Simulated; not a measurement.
# La6As2O6, r2SCAN: a self-consistent calculation at fixed positions

Program: an electronic-structure code (development build), plane waves with its own PAW datasets. The cell is a known structure type with other elements put in, at an estimated volume. It was generated, and needn't be a real material.

## Input

Lengths are in Å, energies in eV and positions fractional. Keys for the starting density, mixing and convergence are left out.

```yaml
crystal:
  lattice:
    - [0.0, 4.094695, 0.0]
    - [6.910608, -2.047348, 0.0]
    - [-1.026387, 2.047348, -10.814883]
  atoms:
    - { symbol: La, position: [0.61891, 0.79292, 0.5551] }
    - { symbol: La, position: [0.38109, 0.20708, 0.4449] }
    - { symbol: La, position: [0.62741, 0.35633, 0.10151] }
    - { symbol: La, position: [0.37259, 0.64367, 0.89849] }
    - { symbol: La, position: [0.15413, 0.10214, 0.79388] }
    - { symbol: La, position: [0.84587, 0.89786, 0.20612] }
    - { symbol: As, position: [0.12196, 0.56169, 0.31777] }
    - { symbol: As, position: [0.87804, 0.43831, 0.68223] }
    - { symbol: O, position: [0.1891, 0.9672, 0.589] }
    - { symbol: O, position: [0.8109, 0.0328, 0.411] }
    - { symbol: O, position: [0.4367, 0.0751, 0.2017] }
    - { symbol: O, position: [0.5633, 0.9249, 0.7983] }
    - { symbol: O, position: [0.1614, 0.3105, 0.9877] }
    - { symbol: O, position: [0.8386, 0.6895, 0.0123] }
kpoints:
  mp_grid: { grid: [5, 3, 2], shift: [0.5, 0.5, 0.5] }
magnetization:
  spin_polarized: false
scf:
  occupations: { method: fermi_dirac }
  lower_state_search: "off"
hamiltonian:
  pseudopotentials: { kind: paw }
  xc: r2scan
basis:
  ecutwfc: 500
```

## Result

- Free energy: -50756.6480 eV per cell, -3625.4749 eV per atom (its zero depends on the PAW datasets)
- Energy extrapolated to zero smearing: -50756.6477 eV per cell
- Valence electrons: 132
- k-points at the start of the run: 15
- Spin: not polarised

Electrons near each atom are the smooth valence density's integral over a sphere (radii in Å: La 1.40, As 1.40, O 0.95). The spheres may overlap, only waves up to 11 Å⁻¹ are summed, and the values aren't ionic charges.

| Atom | Electrons |
|---|---|
| La 1 | 8.15 |
| La 2 | 8.15 |
| La 3 | 8.23 |
| La 4 | 8.23 |
| La 5 | 8.23 |
| La 6 | 8.23 |
| As 7 | 14.02 |
| As 8 | 14.02 |
| O 9 | 5.75 |
| O 10 | 5.75 |
| O 11 | 5.71 |
| O 12 | 5.71 |
| O 13 | 5.70 |
| O 14 | 5.70 |

Long-wave Fourier components of the smooth valence density, as its integral over the cell times exp(-iG·r), in electrons:

| h k l | d, Å | Re | Im |
|---|---|---|---|
| 0 0 1 | 10.815 | -4.12 | 0.00 |
| 0 1 0 | 6.880 | -0.83 | 0.00 |
| 0 1 -1 | 6.070 | -9.53 | 0.00 |
| 0 1 1 | 5.571 | -8.16 | 0.00 |
| 0 0 2 | 5.407 | -7.76 | 0.00 |
| 0 1 -2 | 4.461 | 3.43 | 0.00 |
| 0 1 2 | 4.069 | -4.33 | 0.00 |
| 1 0 0 | 3.880 | 7.00 | 0.00 |
| 1 -1 1 | 3.880 | 7.00 | 0.00 |
| 1 0 1 | 3.843 | -6.15 | 0.00 |
| 1 -1 0 | 3.843 | -6.15 | 0.00 |
| 0 0 3 | 3.605 | 8.04 | 0.00 |
| 1 0 -1 | 3.487 | -2.25 | 0.00 |
| 1 -1 2 | 3.487 | -2.25 | 0.00 |

This state isn't known to be the ground state.
